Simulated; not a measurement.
# I2Pr2O2, r2SCAN with spin-orbit coupling: a self-consistent calculation at fixed positions

Program: an electronic-structure code (development build), plane waves with its own PAW datasets. The cell is a known structure type with other elements put in, at an estimated volume. It was generated, and needn't be a real material.

## Input

Lengths are in Å, energies in eV and positions fractional. Keys for the starting density, mixing and convergence are left out.

```yaml
crystal:
  lattice:
    - [4.080077, 0.0, 0.0]
    - [0.0, 4.080077, 0.0]
    - [0.0, 0.0, 8.957477]
  atoms:
    - { symbol: I, position: [0.0, 0.5, 0.67] }
    - { symbol: I, position: [0.5, 0.0, 0.33] }
    - { symbol: Pr, position: [0.0, 0.5, 0.133], spin: 2, spin_axis: [0.0, 0.0, 1.0] }
    - { symbol: Pr, position: [0.5, 0.0, 0.867], spin: 2, spin_axis: [0.0, 0.0, 1.0] }
    - { symbol: O, position: [0.0, 0.0, 0.0] }
    - { symbol: O, position: [0.5, 0.5, 0.0] }
kpoints:
  mp_grid: { grid: [5, 5, 2], shift: [0.5, 0.5, 0.5] }
magnetization:
  noncollinear: true
  spin_orbit: true
scf:
  occupations: { method: fermi_dirac }
hamiltonian:
  pseudopotentials: { kind: paw_fr }
  xc: r2scan
basis:
  ecutwfc: 500
```

## Result

- Free energy: -30048.7592 eV per cell, -5008.1265 eV per atom (its zero depends on the PAW datasets)
- Energy extrapolated to zero smearing: -30048.7526 eV per cell
- Valence electrons: 72
- k-points at the start of the run: 6
- Spin: spinor wavefunctions
- Total spin moment of the cell: about (0.0, 0.0, 4.0) μB

Electrons near each atom are the smooth valence density's integral over a sphere (radii in Å: I 1.40, Pr 1.40, O 0.95). The spheres may overlap, only waves up to 11 Å⁻¹ are summed, and the values aren't ionic charges. The spin moments are the program's own, under a smooth weight round each atom that overlaps its neighbours', so an atom can show some of a neighbour's spin and they needn't add up to the total.

| Atom | Electrons | Spin moment (x, y, z), μB |
|---|---|---|
| I 1 | 15.17 | 0.00, 0.00, -0.01 |
| I 2 | 15.17 | 0.00, 0.00, -0.01 |
| Pr 3 | 10.43 | 0.00, 0.00, 1.86 |
| Pr 4 | 10.43 | 0.00, 0.00, 1.86 |
| O 5 | 5.74 | 0.00, 0.00, 0.01 |
| O 6 | 5.74 | 0.00, 0.00, 0.01 |

Long-wave Fourier components of the smooth valence density, as its integral over the cell times exp(-iG·r), in electrons:

| h k l | d, Å | Re | Im |
|---|---|---|---|
| 0 0 1 | 8.957 | 11.9 | 0.00 |
| 0 0 2 | 4.479 | -4.96 | 0.00 |
| 0 1 1 | 3.713 | 0.00 | -10.3 |
| 0 1 -1 | 3.713 | 0.00 | 10.3 |
| 1 0 1 | 3.713 | 0.00 | 10.3 |
| 1 0 -1 | 3.713 | 0.00 | -10.3 |
| 0 1 2 | 3.016 | 0.00 | 28.5 |
| 0 1 -2 | 3.016 | 0.00 | -28.5 |
| 1 0 2 | 3.016 | 0.00 | -28.5 |
| 1 0 -2 | 3.016 | 0.00 | 28.5 |
| 0 0 3 | 2.986 | 20.1 | 0.00 |
| 1 1 0 | 2.885 | -21.3 | 0.00 |
| 1 -1 0 | 2.885 | -21.3 | 0.00 |
| 1 1 1 | 2.746 | 10.9 | 0.00 |

This state isn't known to be the ground state. An open f shell has many self-consistent states, and a run often ends in a higher one.
